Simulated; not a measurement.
# Re2Ga2Si2, r2SCAN: a self-consistent calculation at fixed positions

Program: an electronic-structure code (development build), plane waves with its own PAW datasets. The cell is strained, with displaced atoms. It was generated, and needn't be a real material.

## Input

Lengths are in Å, energies in eV and positions fractional. Keys for the starting density, mixing and convergence are left out.

```yaml
crystal:
  lattice:
    - [3.13861, 0.04334, 0.112288]
    - [0.04334, 3.222203, -0.080586]
    - [0.283127, -0.203193, 7.971864]
  atoms:
    - { symbol: Re, position: [0.752646, 0.765089, 0.734544] }
    - { symbol: Re, position: [0.249769, 0.257434, 0.24502] }
    - { symbol: Ga, position: [0.244682, 0.255284, 0.922295] }
    - { symbol: Ga, position: [0.752944, 0.737938, 0.081322] }
    - { symbol: Si, position: [0.755556, 0.753843, 0.405748] }
    - { symbol: Si, position: [0.235561, 0.284821, 0.584333] }
kpoints:
  mp_grid: { grid: [6, 6, 3], shift: [0.0, 0.0, 0.5] }
magnetization:
  spin_polarized: false
scf:
  occupations: { method: fermi_dirac, width: 0.1336 }
  lower_state_search: "off"
hamiltonian:
  pseudopotentials: { kind: paw }
  xc: r2scan
basis:
  ecutwfc: 500
```

## Result

- Free energy: -30621.3057 eV per cell, -5103.5510 eV per atom (its zero depends on the PAW datasets)
- Energy extrapolated to zero smearing: -30621.2943 eV per cell
- Valence electrons: 64
- k-points at the start of the run: 56
- Spin: not polarised

Electrons near each atom are the smooth valence density's integral over a sphere (radii in Å: Re 1.40, Ga 1.40, Si 1.40). The spheres may overlap, only waves up to 11 Å⁻¹ are summed, and the values aren't ionic charges.

| Atom | Electrons |
|---|---|
| Re 1 | 13.95 |
| Re 2 | 14.04 |
| Ga 3 | 12.63 |
| Ga 4 | 12.75 |
| Si 5 | 3.85 |
| Si 6 | 3.90 |

Long-wave Fourier components of the smooth valence density, as its integral over the cell times exp(-iG·r), in electrons:

| h k l | d, Å | Re | Im |
|---|---|---|---|
| 0 0 1 | 7.949 | 14.9 | -0.47 |
| 0 0 2 | 3.974 | -7.94 | -2.88 |
| 0 1 0 | 3.218 | -0.89 | -0.03 |
| 1 0 0 | 3.132 | 0.84 | 0.00 |
| 0 1 -1 | 3.038 | 6.08 | -2.44 |
| 1 0 1 | 2.988 | -6.41 | -0.91 |
| 0 1 1 | 2.930 | -7.22 | 0.07 |
| 1 0 -1 | 2.844 | 6.41 | -1.28 |
| 0 0 3 | 2.650 | 2.86 | 0.26 |
| 0 1 -2 | 2.567 | -14.6 | -0.58 |
| 1 0 2 | 2.551 | 13.9 | -0.21 |
| 0 1 2 | 2.440 | 12.7 | 0.09 |
| 1 0 -2 | 2.378 | -13.2 | -0.27 |
| 1 1 0 | 2.279 | -27.3 | 0.51 |

This state isn't known to be the ground state.
